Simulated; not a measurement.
# LaO6Ba2Ru, PBE: a self-consistent calculation at fixed positions

Program: an electronic-structure code (development build), plane waves with its own PAW datasets. The cell matches entry 1534851 of the Crystallography Open Database, at 1.035 times its volume per atom.

## Input

Lengths are in Å, energies in eV and positions fractional. Keys for the starting density, mixing and convergence are left out.

```yaml
crystal:
  lattice:
    - [3.023215, 3.074793, 4.317649]
    - [3.026422, -3.053713, 4.317649]
    - [6.099373, 0.0, 0.0]
  atoms:
    - { symbol: La, position: [0.5, 0.5, 0.0] }
    - { symbol: O, position: [0.207, 0.749, 0.296] }
    - { symbol: O, position: [0.793, 0.251, 0.704] }
    - { symbol: O, position: [0.803, 0.247, 0.236] }
    - { symbol: O, position: [0.197, 0.753, 0.764] }
    - { symbol: Ba, position: [0.752, 0.74, 0.258] }
    - { symbol: Ba, position: [0.248, 0.26, 0.742] }
    - { symbol: Ru, position: [0.0, 0.0, 0.5] }
    - { symbol: O, position: [0.262, 0.188, 0.278] }
    - { symbol: O, position: [0.738, 0.812, 0.722] }
kpoints:
  mp_grid: { grid: [4, 4, 4], shift: [0.0, 0.0, 0.5] }
magnetization:
  spin_polarized: false
scf:
  occupations: { method: fermi_dirac, width: 0.0511 }
  lower_state_search: "off"
hamiltonian:
  pseudopotentials: { kind: paw }
  xc: pbe
basis:
  ecutwfc: 420
```

## Result

- Free energy: -27440.9498 eV per cell, -2744.0950 eV per atom (its zero depends on the PAW datasets)
- Energy extrapolated to zero smearing: -27440.9067 eV per cell
- Valence electrons: 83
- k-points at the start of the run: 32
- Spin: not polarised

Electrons near each atom are the smooth valence density's integral over a sphere (radii in Å: La 1.40, O 0.95, Ba 1.40, Ru 1.40). The spheres may overlap, only waves up to 11 Å⁻¹ are summed, and the values aren't ionic charges.

| Atom | Electrons |
|---|---|
| La 1 | 8.43 |
| O 2 | 5.64 |
| O 3 | 5.64 |
| O 4 | 5.64 |
| O 5 | 5.64 |
| Ba 6 | 7.34 |
| Ba 7 | 7.34 |
| Ru 8 | 15.71 |
| O 9 | 5.64 |
| O 10 | 5.64 |

Long-wave Fourier components of the smooth valence density, as the integral over the cell of the density times exp(-iG·r), in electrons:

| h k l | d, Å | Re | Im |
|---|---|---|---|
| 1 0 0 | 5.003 | 11.4 | 0.00 |
| 0 0 1 | 4.995 | -10.3 | 0.00 |
| 0 1 0 | 4.992 | 9.03 | 0.00 |
| 1 1 1 | 4.968 | -9.64 | 0.00 |
| 0 1 1 | 4.324 | -18.0 | 0.00 |
| 1 0 1 | 4.322 | -17.9 | 0.00 |
| 1 1 0 | 4.318 | 17.5 | 0.00 |
| 1 0 -1 | 3.064 | -12.4 | 0.00 |
| 1 -1 0 | 3.064 | 11.6 | 0.00 |
| 0 1 -1 | 3.058 | -12.7 | 0.00 |
| 2 1 1 | 3.051 | -12.7 | 0.00 |
| 1 1 2 | 3.050 | 12.1 | 0.00 |
| 1 2 1 | 3.046 | -12.6 | 0.00 |
| 1 -1 -1 | 2.614 | -1.78 | 0.00 |

This state isn't known to be the ground state.
